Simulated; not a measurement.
# Tl12Pr, r2SCAN: a self-consistent calculation at fixed positions

Program: an electronic-structure code (development build), plane waves with its own PAW datasets. The system is an isolated atom, molecule or cluster in a periodic box.

## Input

Lengths are in Å, energies in eV and positions fractional. Keys for the starting density, mixing and convergence are left out.

```yaml
crystal:
  lattice:
    - [16.077722, 0.0, 0.0]
    - [0.0, 16.077722, 0.0]
    - [0.0, 0.0, 16.077722]
  atoms:
    - { symbol: Tl, position: [0.352021627, 0.352021627, 0.5] }
    - { symbol: Tl, position: [0.352021627, 0.5, 0.352021627] }
    - { symbol: Tl, position: [0.352021627, 0.5, 0.647978373] }
    - { symbol: Tl, position: [0.352021627, 0.647978373, 0.5] }
    - { symbol: Tl, position: [0.5, 0.352021627, 0.352021627] }
    - { symbol: Tl, position: [0.5, 0.352021627, 0.647978373] }
    - { symbol: Tl, position: [0.647978373, 0.352021627, 0.5] }
    - { symbol: Tl, position: [0.5, 0.647978373, 0.352021627] }
    - { symbol: Tl, position: [0.647978373, 0.5, 0.352021627] }
    - { symbol: Tl, position: [0.5, 0.647978373, 0.647978373] }
    - { symbol: Tl, position: [0.647978373, 0.5, 0.647978373] }
    - { symbol: Tl, position: [0.647978373, 0.647978373, 0.5] }
    - { symbol: Pr, position: [0.5, 0.5, 0.5] }
kpoints:
  mp_grid: { grid: [1, 1, 1], shift: [0.0, 0.0, 0.0] }
magnetization:
  spin_polarized: false
scf:
  occupations: { method: gaussian, width: 0.0319 }
  lower_state_search: standard
hamiltonian:
  pseudopotentials: { kind: paw }
  xc: r2scan
basis:
  ecutwfc: 500
```

## Result

- Free energy: -144440.6775 eV per cell, -11110.8213 eV per atom (its zero depends on the PAW datasets)
- Energy extrapolated to zero smearing: -144440.6441 eV per cell
- Valence electrons: 169
- k-points at the start of the run: 1
- Spin: not polarised

Electrons near each atom are the smooth valence density's integral over a sphere (radii in Å: Tl 1.40, Pr 1.40). The spheres may overlap, only waves up to 11 Å⁻¹ are summed, and the values aren't ionic charges.

| Atom | Electrons |
|---|---|
| Tl 1 | 11.22 |
| Tl 2 | 11.22 |
| Tl 3 | 11.22 |
| Tl 4 | 11.22 |
| Tl 5 | 11.22 |
| Tl 6 | 11.22 |
| Tl 7 | 11.22 |
| Tl 8 | 11.22 |
| Tl 9 | 11.22 |
| Tl 10 | 11.22 |
| Tl 11 | 11.22 |
| Tl 12 | 11.22 |
| Pr 13 | 10.49 |

Long-wave Fourier components of the smooth valence density, as its integral over the cell times exp(-iG·r), in electrons:

| h k l | d, Å | Re | Im |
|---|---|---|---|
| 0 0 1 | 16.078 | -124 | 0.00 |
| 0 1 0 | 16.078 | -124 | 0.00 |
| 1 0 0 | 16.078 | -124 | 0.00 |
| 0 1 1 | 11.369 | 88.8 | 0.00 |
| 0 1 -1 | 11.369 | 88.8 | 0.00 |
| 1 0 1 | 11.369 | 88.8 | 0.00 |
| 1 0 -1 | 11.369 | 88.8 | 0.00 |
| 1 1 0 | 11.369 | 88.8 | 0.00 |
| 1 -1 0 | 11.369 | 88.8 | 0.00 |
| 1 1 1 | 9.283 | -63.3 | 0.00 |
| 1 1 -1 | 9.283 | -63.3 | 0.00 |
| 1 -1 1 | 9.283 | -63.3 | 0.00 |
| 1 -1 -1 | 9.283 | -63.3 | 0.00 |
| 0 0 2 | 8.039 | 31.7 | 0.00 |

This state isn't known to be the ground state.
